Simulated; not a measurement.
# Bi6Ge10, a composed functional: a self-consistent calculation at fixed positions

Program: an electronic-structure code (development build), plane waves with its own PAW datasets. The cell is a known structure type with other elements put in, at an estimated volume. It was generated, and needn't be a real material.

## Input

Lengths are in Å, energies in eV and positions fractional. Keys for the starting density, mixing and convergence are left out.

```yaml
crystal:
  lattice:
    - [0.0, 7.872, 0.0]
    - [7.872, 0.0, 0.0]
    - [3.936, 3.936, -5.840906]
  atoms:
    - { symbol: Bi, position: [0.8448, 0.3448, 0.0] }
    - { symbol: Bi, position: [0.3448, 0.1552, 0.0] }
    - { symbol: Bi, position: [0.1552, 0.6552, 0.0] }
    - { symbol: Bi, position: [0.6552, 0.8448, 0.0] }
    - { symbol: Ge, position: [0.8103, 0.3103, 0.67] }
    - { symbol: Ge, position: [0.3103, 0.5197, 0.67] }
    - { symbol: Ge, position: [0.5197, 0.0197, 0.67] }
    - { symbol: Ge, position: [0.0197, 0.8103, 0.67] }
    - { symbol: Ge, position: [0.6897, 0.4803, 0.33] }
    - { symbol: Ge, position: [0.1897, 0.6897, 0.33] }
    - { symbol: Ge, position: [0.9803, 0.1897, 0.33] }
    - { symbol: Ge, position: [0.4803, 0.9803, 0.33] }
    - { symbol: Ge, position: [0.0, 0.0, 0.0] }
    - { symbol: Ge, position: [0.5, 0.5, 0.0] }
    - { symbol: Bi, position: [0.25, 0.25, 0.5] }
    - { symbol: Bi, position: [0.75, 0.75, 0.5] }
kpoints:
  mp_grid: { grid: [3, 3, 3], shift: [0.0, 0.0, 0.5] }
magnetization:
  spin_polarized: false
scf:
  occupations: { method: fermi_dirac }
  lower_state_search: "off"
hamiltonian:
  pseudopotentials: { kind: paw }
  xc: { exchange: { rpw86: 0.89, rpbe: 0.11 }, correlation: pbe }
basis:
  ecutwfc: 420
```

## Result

- Free energy: -118074.6711 eV per cell, -7379.6669 eV per atom (its zero depends on the PAW datasets)
- Energy extrapolated to zero smearing: -118074.4829 eV per cell
- Valence electrons: 230
- k-points at the start of the run: 6
- Spin: not polarised

Electrons near each atom are the smooth valence density's integral over a sphere (radii in Å: Bi 1.40, Ge 1.40). The spheres may overlap, only waves up to 11 Å⁻¹ are summed, and the values aren't ionic charges.

| Atom | Electrons |
|---|---|
| Bi 1 | 12.90 |
| Bi 2 | 12.90 |
| Bi 3 | 12.90 |
| Bi 4 | 12.90 |
| Ge 5 | 12.73 |
| Ge 6 | 12.73 |
| Ge 7 | 12.73 |
| Ge 8 | 12.73 |
| Ge 9 | 12.73 |
| Ge 10 | 12.73 |
| Ge 11 | 12.73 |
| Ge 12 | 12.73 |
| Ge 13 | 12.82 |
| Ge 14 | 12.82 |
| Bi 15 | 12.86 |
| Bi 16 | 12.86 |

Long-wave Fourier components of the smooth valence density, as its integral over the cell times exp(-iG·r), in electrons:

| h k l | d, Å | Re | Im |
|---|---|---|---|
| 0 0 1 | 5.841 | 1.65 | 0.00 |
| 1 1 1 | 5.566 | -3.20 | 0.00 |
| 1 -1 0 | 5.566 | -3.20 | 0.00 |
| 1 1 0 | 4.030 | 5.04 | 0.00 |
| 1 1 2 | 4.030 | 5.04 | 0.00 |
| 1 -1 1 | 4.030 | 5.04 | 0.00 |
| 1 -1 -1 | 4.030 | 5.04 | 0.00 |
| 0 2 1 | 3.936 | 5.02 | 0.00 |
| 2 0 1 | 3.936 | 5.02 | 0.00 |
| 1 2 1 | 3.371 | 4.76 | 0.00 |
| 1 2 2 | 3.371 | 4.76 | 0.00 |
| 1 -2 0 | 3.371 | -4.76 | 0.00 |
| 1 -2 -1 | 3.371 | -4.76 | 0.00 |
| 2 1 1 | 3.371 | -4.76 | 0.00 |

This state isn't known to be the ground state.
